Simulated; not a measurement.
# Fe2N4C2, a composed functional +U: a self-consistent calculation at fixed positions

Program: an electronic-structure code (development build), plane waves with its own PAW datasets. The cell is strained, with displaced atoms. It was generated, and needn't be a real material.

## Input

Lengths are in Å, energies in eV and positions fractional. Keys for the starting density, mixing and convergence are left out.

```yaml
crystal:
  lattice:
    - [1.672179, 3.021292, 0.067162]
    - [-1.563884, 2.958768, -0.085414]
    - [0.438782, -0.030305, 9.291846]
  atoms:
    - { symbol: Fe, position: [0.015626, 0.985084, 0.499443], spin: 4.0 }
    - { symbol: Fe, position: [0.002897, 0.031226, 0.999194], spin: -4.0 }
    - { symbol: "N", position: [0.670069, 0.66155, 0.377288] }
    - { symbol: "N", position: [0.322832, 0.357806, 0.871744] }
    - { symbol: "N", position: [0.648469, 0.689833, 0.119202] }
    - { symbol: "N", position: [0.337219, 0.338434, 0.621367] }
    - { symbol: C, position: [0.64058, 0.676459, 0.251248] }
    - { symbol: C, position: [0.336476, 0.335336, 0.747195] }
kpoints:
  mp_grid: { grid: [6, 6, 2], shift: [0.0, 0.5, 0.0] }
magnetization:
  spin_polarized: true
scf:
  occupations: { method: fermi_dirac }
hamiltonian:
  pseudopotentials: { kind: paw }
  xc: { exchange: r2scan, correlation: pbe }
  hubbard:
    sites: [{ species: Fe, l: d, u_eff: 3.2 }]
    projectors: all-electron-ortho-atomic
basis:
  ecutwfc: 500
```

## Result

- Free energy: -11011.7962 eV per cell, -1376.4745 eV per atom (its zero depends on the PAW datasets)
- Energy extrapolated to zero smearing: -11011.7962 eV per cell
- Valence electrons: 60
- k-points at the start of the run: 36
- Spin: collinear
- Total spin moment of the cell: about 0.0 μB

Electrons near each atom are the smooth valence density's integral over a sphere (radii in Å: Fe 1.40, N 1.02, C 1.06). The spheres may overlap, only waves up to 11 Å⁻¹ are summed, and the values aren't ionic charges. The spin moments are the program's own, from other spheres that don't overlap.

| Atom | Electrons | Spin moment, μB |
|---|---|---|
| Fe 1 | 15.13 | 3.48 |
| Fe 2 | 15.16 | -3.43 |
| N 3 | 5.52 | 0.00 |
| N 4 | 5.59 | -0.01 |
| N 5 | 5.43 | -0.01 |
| N 6 | 5.56 | 0.01 |
| C 7 | 5.39 | 0.00 |
| C 8 | 5.73 | 0.00 |

Long-wave Fourier components of the smooth valence density, as the integral over the cell of the density times exp(-iG·r), in electrons:

| h k l | d, Å | Re | Im |
|---|---|---|---|
| 0 0 1 | 9.261 | -0.16 | 0.20 |
| 0 0 2 | 4.630 | 21.5 | 0.16 |
| 0 0 3 | 3.087 | 0.01 | -0.29 |
| 1 1 0 | 2.988 | 13.9 | -2.20 |
| 1 0 0 | 2.883 | 12.9 | -1.75 |
| 1 1 -1 | 2.851 | 11.6 | -2.51 |
| 1 1 1 | 2.837 | -12.0 | -2.20 |
| 1 0 1 | 2.818 | 11.1 | 1.17 |
| 0 1 0 | 2.793 | 12.9 | -0.60 |
| 0 1 -1 | 2.740 | -10.9 | -1.86 |
| 1 0 -1 | 2.692 | -10.7 | 0.31 |
| 0 1 1 | 2.613 | 10.6 | -3.32 |
| 1 0 2 | 2.541 | 22.0 | -0.05 |
| 1 1 -2 | 2.521 | 21.3 | -2.79 |

This state isn't known to be the ground state.
